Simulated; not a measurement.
# Os2, a composed functional: a self-consistent calculation at fixed positions

Program: an electronic-structure code (development build), plane waves with its own PAW datasets. The cell is strained, with displaced atoms. It was generated, and needn't be a real material.

## Input

Lengths are in Å, energies in eV and positions fractional. Keys for the starting density, mixing and convergence are left out.

```yaml
crystal:
  lattice:
    - [1.390605, 2.476824, 0.031678]
    - [-1.37533, 2.468004, -0.007904]
    - [0.062538, 0.021686, 4.390919]
  atoms:
    - { symbol: Os, position: [0.341661, 0.330534, 0.23489] }
    - { symbol: Os, position: [0.666793, 0.667362, 0.751217] }
kpoints:
  mp_grid: { grid: [7, 7, 4], shift: [0.0, 0.5, 0.5] }
magnetization:
  spin_polarized: false
scf:
  occupations: { method: methfessel_paxton, width: 0.0142 }
  lower_state_search: "off"
hamiltonian:
  pseudopotentials: { kind: paw }
  xc: { exchange: r2scan, correlation: pbe }
basis:
  ecutwfc: 500
```

## Result

- Free energy: -22790.8198 eV per cell, -11395.4099 eV per atom (its zero depends on the PAW datasets)
- Energy extrapolated to zero smearing: -22790.8198 eV per cell
- Valence electrons: 32
- k-points at the start of the run: 98
- Spin: not polarised

Electrons near each atom are the smooth valence density's integral over a sphere (radii in Å: Os 1.40). The spheres may overlap, only waves up to 11 Å⁻¹ are summed, and the values aren't ionic charges.

| Atom | Electrons |
|---|---|
| Os 1 | 14.99 |
| Os 2 | 14.99 |

Long-wave Fourier components of the smooth valence density, as its integral over the cell times exp(-iG·r), in electrons:

| h k l | d, Å | Re | Im |
|---|---|---|---|
| 0 0 1 | 4.389 | 1.25 | 0.05 |
| 1 1 0 | 2.472 | -6.97 | 0.14 |
| 1 0 0 | 2.420 | -7.24 | 0.19 |
| 0 1 0 | 2.407 | -6.74 | -0.04 |
| 0 0 2 | 2.195 | -11.8 | -1.03 |
| 1 1 1 | 2.163 | 9.85 | 0.23 |
| 1 0 1 | 2.146 | -10.1 | -0.17 |
| 1 1 -1 | 2.145 | -10.3 | 0.66 |
| 0 1 -1 | 2.129 | 9.55 | -0.35 |
| 1 0 -1 | 2.093 | 9.03 | -0.64 |
| 0 1 1 | 2.093 | -9.82 | -0.49 |
| 1 0 2 | 1.650 | 2.87 | 0.17 |
| 1 1 2 | 1.649 | 3.83 | 0.26 |
| 0 1 -2 | 1.638 | 3.78 | -0.30 |

This state isn't known to be the ground state.
